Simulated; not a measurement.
# Al2Th, PBEsol: a self-consistent calculation at fixed positions

Program: an electronic-structure code (development build), plane waves with its own PAW datasets. The cell matches entry 2310353 of the Crystallography Open Database, at 1.001 times its volume per atom.

## Input

Lengths are in Å, energies in eV and positions fractional. Keys for the starting density, mixing and convergence are left out.

```yaml
crystal:
  lattice:
    - [4.390105, 0.0, 0.0]
    - [-2.195053, 3.801943, 0.0]
    - [0.0, 0.0, 4.163997]
  atoms:
    - { symbol: Al, position: [0.3333, 0.6667, 0.5] }
    - { symbol: Al, position: [0.6666, 0.3333, 0.5] }
    - { symbol: Th, position: [0.0, 0.0, 0.0] }
kpoints:
  mp_grid: { grid: [5, 5, 4], shift: [0.0, 0.0, 0.0] }
magnetization:
  spin_polarized: false
scf:
  occupations: { method: fermi_dirac, width: 0.0601 }
  lower_state_search: "off"
hamiltonian:
  pseudopotentials: { kind: paw }
  xc: pbesol
basis:
  ecutwfc: 420
```

## Result

- Free energy: -14106.4300 eV per cell, -4702.1433 eV per atom (its zero depends on the PAW datasets)
- Energy extrapolated to zero smearing: -14106.4252 eV per cell
- Valence electrons: 18
- k-points at the start of the run: 27
- Spin: not polarised

Electrons near each atom are the smooth valence density's integral over a sphere (radii in Å: Al 1.40, Th 1.40). The spheres may overlap, only waves up to 11 Å⁻¹ are summed, and the values aren't ionic charges.

| Atom | Electrons |
|---|---|
| Al 1 | 2.27 |
| Al 2 | 2.27 |
| Th 3 | 8.48 |

Long-wave Fourier components of the smooth valence density, as its integral over the cell times exp(-iG·r), in electrons:

| h k l | d, Å | Re | Im |
|---|---|---|---|
| 0 0 1 | 4.164 | 3.76 | 0.00 |
| 0 1 0 | 3.802 | 4.51 | 0.00 |
| 1 0 0 | 3.802 | 4.51 | 0.00 |
| 1 -1 0 | 3.802 | 4.51 | 0.00 |
| 0 1 1 | 2.808 | 3.55 | 0.00 |
| 0 1 -1 | 2.808 | 3.55 | 0.00 |
| 1 0 1 | 2.808 | 3.55 | 0.00 |
| 1 0 -1 | 2.808 | 3.55 | 0.00 |
| 1 -1 1 | 2.808 | 3.55 | 0.00 |
| 1 -1 -1 | 2.808 | 3.55 | 0.00 |
| 1 1 0 | 2.195 | 1.44 | 0.00 |
| 1 -2 0 | 2.195 | 1.44 | 0.00 |
| 2 -1 0 | 2.195 | 1.44 | 0.00 |
| 0 0 2 | 2.082 | 1.11 | 0.00 |

This state isn't known to be the ground state.
